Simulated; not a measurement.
# Cu2Ge2, PBE: a self-consistent calculation at fixed positions

Program: an electronic-structure code (development build), plane waves with its own PAW datasets. The cell is a known structure type with other elements put in, at an estimated volume. It was generated, and needn't be a real material.

## Input

Lengths are in Å, energies in eV and positions fractional. Keys for the starting density, mixing and convergence are left out.

```yaml
crystal:
  lattice:
    - [1.684821, 2.918194, 0.0]
    - [-1.684821, 2.918194, 0.0]
    - [0.0, 0.0, 5.374189]
  atoms:
    - { symbol: Cu, position: [0.33333, 0.33334, 0.0] }
    - { symbol: Cu, position: [0.66666, 0.66667, 0.5] }
    - { symbol: Ge, position: [0.33333, 0.33334, 0.385] }
    - { symbol: Ge, position: [0.66666, 0.66667, 0.885] }
kpoints:
  mp_grid: { grid: [6, 6, 4], shift: [0.0, 0.0, 0.0] }
magnetization:
  spin_polarized: false
scf:
  occupations: { method: cold, width: 0.1414 }
  lower_state_search: "off"
hamiltonian:
  pseudopotentials: { kind: paw }
  xc: pbe
basis:
  ecutwfc: 420
```

## Result

- Free energy: -21833.2934 eV per cell, -5458.3233 eV per atom (its zero depends on the PAW datasets)
- Energy extrapolated to zero smearing: -21833.2919 eV per cell
- Valence electrons: 66
- k-points at the start of the run: 21
- Spin: not polarised

Electrons near each atom are the smooth valence density's integral over a sphere (radii in Å: Cu 1.40, Ge 1.40). The spheres may overlap, only waves up to 11 Å⁻¹ are summed, and the values aren't ionic charges.

| Atom | Electrons |
|---|---|
| Cu 1 | 19.88 |
| Cu 2 | 19.88 |
| Ge 3 | 14.18 |
| Ge 4 | 14.18 |

Long-wave Fourier components of the smooth valence density, as its integral over the cell times exp(-iG·r), in electrons:

| h k l | d, Å | Re | Im |
|---|---|---|---|
| 0 1 0 | 2.918 | -23.8 | 0.00 |
| 1 0 0 | 2.918 | -23.8 | 0.00 |
| 1 1 0 | 2.918 | -23.8 | 0.00 |
| 0 0 2 | 2.687 | 29.8 | 18.0 |
| 0 1 1 | 2.564 | -10.1 | -11.8 |
| 0 1 -1 | 2.564 | 10.1 | -11.8 |
| 1 0 1 | 2.564 | -10.1 | -11.8 |
| 1 0 -1 | 2.564 | 10.1 | -11.8 |
| 1 1 1 | 2.564 | 10.1 | 11.8 |
| 1 1 -1 | 2.564 | -10.1 | 11.8 |
| 0 1 2 | 1.977 | -12.1 | -7.18 |
| 0 1 -2 | 1.977 | -12.1 | 7.18 |
| 1 0 2 | 1.977 | -12.1 | -7.18 |
| 1 0 -2 | 1.977 | -12.1 | 7.18 |

This state isn't known to be the ground state.
